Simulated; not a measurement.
# Tl2O2, a composed functional: a self-consistent calculation at fixed positions

Program: an electronic-structure code (development build), plane waves with its own PAW datasets. The cell is a known structure type with other elements put in, then strained and with its atoms displaced. It was generated, and needn't be a real material.

## Input

Lengths are in Å, energies in eV and positions fractional. Keys for the starting density, mixing and convergence are left out.

```yaml
crystal:
  lattice:
    - [4.394956, -0.012714, 0.014474]
    - [-2.208489, 3.614692, 0.042287]
    - [0.018101, 0.071514, 5.335558]
  atoms:
    - { symbol: Tl, position: [0.312867, 0.63971, 0.238611] }
    - { symbol: Tl, position: [0.660857, 0.340716, 0.767801] }
    - { symbol: O, position: [0.003489, 0.977354, 0.994484] }
    - { symbol: O, position: [0.024149, 0.010469, 0.524724] }
kpoints:
  mp_grid: { grid: [5, 5, 4], shift: [0.5, 0.0, 0.5] }
magnetization:
  spin_polarized: false
scf:
  occupations: { method: fermi_dirac }
  lower_state_search: "off"
hamiltonian:
  pseudopotentials: { kind: paw }
  xc: { exchange: r2scan, correlation: pbesol }
basis:
  ecutwfc: 500
```

## Result

- Free energy: -24080.1427 eV per cell, -6020.0357 eV per atom (its zero depends on the PAW datasets)
- Energy extrapolated to zero smearing: -24080.0656 eV per cell
- Valence electrons: 38
- k-points at the start of the run: 50
- Spin: not polarised

Electrons near each atom are the smooth valence density's integral over a sphere (radii in Å: Tl 1.40, O 0.95). The spheres may overlap, only waves up to 11 Å⁻¹ are summed, and the values aren't ionic charges.

| Atom | Electrons |
|---|---|
| Tl 1 | 11.08 |
| Tl 2 | 11.06 |
| O 3 | 5.37 |
| O 4 | 5.35 |

Long-wave Fourier components of the smooth valence density, as its integral over the cell times exp(-iG·r), in electrons:

| h k l | d, Å | Re | Im |
|---|---|---|---|
| 0 0 1 | 5.334 | 1.94 | 1.01 |
| 1 -1 0 | 3.764 | 2.50 | -1.40 |
| 1 0 0 | 3.743 | 2.33 | -1.51 |
| 0 1 0 | 3.607 | 0.28 | -0.20 |
| 1 0 1 | 3.093 | -13.0 | 0.62 |
| 1 -1 -1 | 3.087 | -13.4 | -1.73 |
| 1 -1 1 | 3.063 | 12.1 | 0.47 |
| 1 0 -1 | 3.036 | 11.8 | 0.94 |
| 0 1 1 | 3.026 | 10.6 | 2.20 |
| 0 1 -1 | 2.951 | -11.7 | -0.86 |
| 0 0 2 | 2.667 | -3.94 | -0.49 |
| 2 -1 0 | 2.197 | 15.5 | -0.43 |
| 1 0 2 | 2.193 | 8.92 | -1.21 |
| 1 -1 -2 | 2.185 | 8.91 | 0.12 |

This state isn't known to be the ground state.
